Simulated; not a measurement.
# Co2Sb2S2, PBE with spin-orbit coupling: a self-consistent calculation at fixed positions

Program: an electronic-structure code (development build), plane waves with its own PAW datasets. The cell is strained, with displaced atoms. It was generated, and needn't be a real material.

## Input

Lengths are in Å, energies in eV and positions fractional. Keys for the starting density, mixing and convergence are left out.

```yaml
crystal:
  lattice:
    - [4.553569, -0.111537, 0.03912]
    - [-0.133945, 5.958364, -0.052062]
    - [0.028965, -0.032098, 3.373854]
  atoms:
    - { symbol: Co, position: [0.299219, 0.994247, 0.998645], spin: 3, spin_axis: [0.00858, -0.00951, 0.99992] }
    - { symbol: Co, position: [0.737151, 0.498158, 0.469382], spin: 3, spin_axis: [0.00858, -0.00951, 0.99992] }
    - { symbol: Sb, position: [0.030411, 0.357315, 0.954978] }
    - { symbol: Sb, position: [0.953102, 0.899804, 0.518257] }
    - { symbol: S, position: [0.47185, 0.64576, 0.067418] }
    - { symbol: S, position: [0.53894, 0.148911, 0.509578] }
kpoints:
  mp_grid: { grid: [4, 3, 5], shift: [0.0, 0.5, 0.5] }
magnetization:
  noncollinear: true
  spin_orbit: true
scf:
  occupations: { method: fermi_dirac }
hamiltonian:
  pseudopotentials: { kind: paw_fr }
  xc: pbe
basis:
  ecutwfc: 420
```

## Result

- Free energy: -25030.9820 eV per cell, -4171.8303 eV per atom (its zero depends on the PAW datasets)
- Energy extrapolated to zero smearing: -25030.9492 eV per cell
- Valence electrons: 76
- k-points at the start of the run: 60
- Spin: spinor wavefunctions, with every site's spin moment under 0.01 μB

Electrons near each atom are the smooth valence density's integral over a sphere (radii in Å: Co 1.39, Sb 1.40, S 1.32). The spheres may overlap, only waves up to 11 Å⁻¹ are summed, and the values aren't ionic charges.

| Atom | Electrons |
|---|---|
| Co 1 | 17.59 |
| Co 2 | 17.59 |
| Sb 3 | 13.38 |
| Sb 4 | 13.40 |
| S 5 | 5.61 |
| S 6 | 5.72 |

Long-wave Fourier components of the smooth valence density, as its integral over the cell times exp(-iG·r), in electrons:

| h k l | d, Å | Re | Im |
|---|---|---|---|
| 0 1 0 | 5.953 | 2.22 | -2.09 |
| 1 0 0 | 4.549 | 8.59 | 2.05 |
| 1 -1 0 | 3.699 | 0.11 | -20.4 |
| 1 1 0 | 3.536 | -2.82 | -24.4 |
| 0 0 1 | 3.373 | -0.33 | 0.25 |
| 0 2 0 | 2.976 | 24.6 | 13.2 |
| 0 1 -1 | 2.957 | 7.53 | -9.78 |
| 0 1 1 | 2.913 | 11.9 | -4.68 |
| 1 0 1 | 2.731 | -0.24 | -24.0 |
| 1 0 -1 | 2.688 | -4.97 | -31.6 |
| 1 -2 0 | 2.546 | -2.66 | -16.1 |
| 1 -1 1 | 2.523 | -15.8 | 11.1 |
| 1 -1 -1 | 2.463 | -9.72 | 12.2 |
| 1 1 1 | 2.444 | -13.9 | -14.6 |

This state isn't known to be the ground state.
